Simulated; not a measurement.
# LaO3Mn, revPBE: a self-consistent calculation at fixed positions

Program: an electronic-structure code (development build), plane waves with its own PAW datasets. The cell is a slab in vacuum. It was generated, and needn't be a real material.

## Input

Lengths are in Å, energies in eV and positions fractional. Keys for the starting density, mixing and convergence are left out.

```yaml
crystal:
  lattice:
    - [5.571006, 0.0, 0.0]
    - [-0.042618, -3.92741, 0.0]
    - [0.0, 0.0, 18.64962764]
  atoms:
    - { symbol: La, position: [0.131135, 0.014326, 0.45745201] }
    - { symbol: O, position: [0.601233, 0.988922, 0.45577318] }
    - { symbol: O, position: [0.364654, 0.46978, 0.52704878] }
    - { symbol: O, position: [0.88896, 0.46959, 0.54422683] }
    - { symbol: Mn, position: [0.621818, 0.464475, 0.46804072], spin: 4.5 }
kpoints:
  mp_grid: { grid: [3, 5, 1], shift: [0.0, 0.0, 0.0] }
magnetization:
  spin_polarized: true
scf:
  occupations: { method: fermi_dirac, width: 0.0549 }
hamiltonian:
  pseudopotentials: { kind: paw }
  xc: revpbe
efield:
  axis: 3
  dipole_correction: true
  amplitude: -0.059
basis:
  ecutwfc: 420
```

## Result

- Free energy: -11865.1312 eV per cell, -2373.0262 eV per atom (its zero depends on the PAW datasets)
- Energy extrapolated to zero smearing: -11865.1233 eV per cell
- Valence electrons: 44
- k-points at the start of the run: 8
- Spin: collinear
- Total spin moment of the cell: about 4.0 μB

Electrons near each atom are the smooth valence density's integral over a sphere (radii in Å: La 1.40, O 0.95, Mn 1.40). The spheres may overlap, only waves up to 11 Å⁻¹ are summed, and the values aren't ionic charges. The spin moments are the program's own, from other spheres that don't overlap.

| Atom | Electrons | Spin moment, μB |
|---|---|---|
| La 1 | 8.07 | 0.10 |
| O 2 | 5.62 | 0.05 |
| O 3 | 5.53 | 0.04 |
| O 4 | 5.38 | -0.04 |
| Mn 5 | 14.94 | 2.66 |

Long-wave Fourier components of the smooth valence density, as its integral over the cell times exp(-iG·r), in electrons:

| h k l | d, Å | Re | Im |
|---|---|---|---|
| 0 0 1 | 18.650 | -42.1 | -4.58 |
| 0 0 2 | 9.325 | 36.9 | 8.30 |
| 0 0 3 | 6.216 | -29.4 | -10.7 |
| 1 0 0 | 5.571 | -8.21 | 6.26 |
| 1 0 1 | 5.338 | 9.13 | -3.72 |
| 1 0 -1 | 5.338 | 7.12 | -8.42 |
| 1 0 2 | 4.782 | -9.90 | 0.97 |
| 1 0 -2 | 4.782 | -5.76 | 10.0 |
| 0 0 4 | 4.662 | 20.9 | 11.7 |
| 1 0 3 | 4.149 | 10.5 | 1.77 |
| 1 0 -3 | 4.149 | 4.10 | -10.9 |
| 0 1 0 | 3.927 | -10.7 | -4.71 |
| 0 1 1 | 3.843 | 10.4 | 1.76 |
| 0 1 -1 | 3.843 | 10.7 | 7.35 |

This state isn't known to be the ground state.
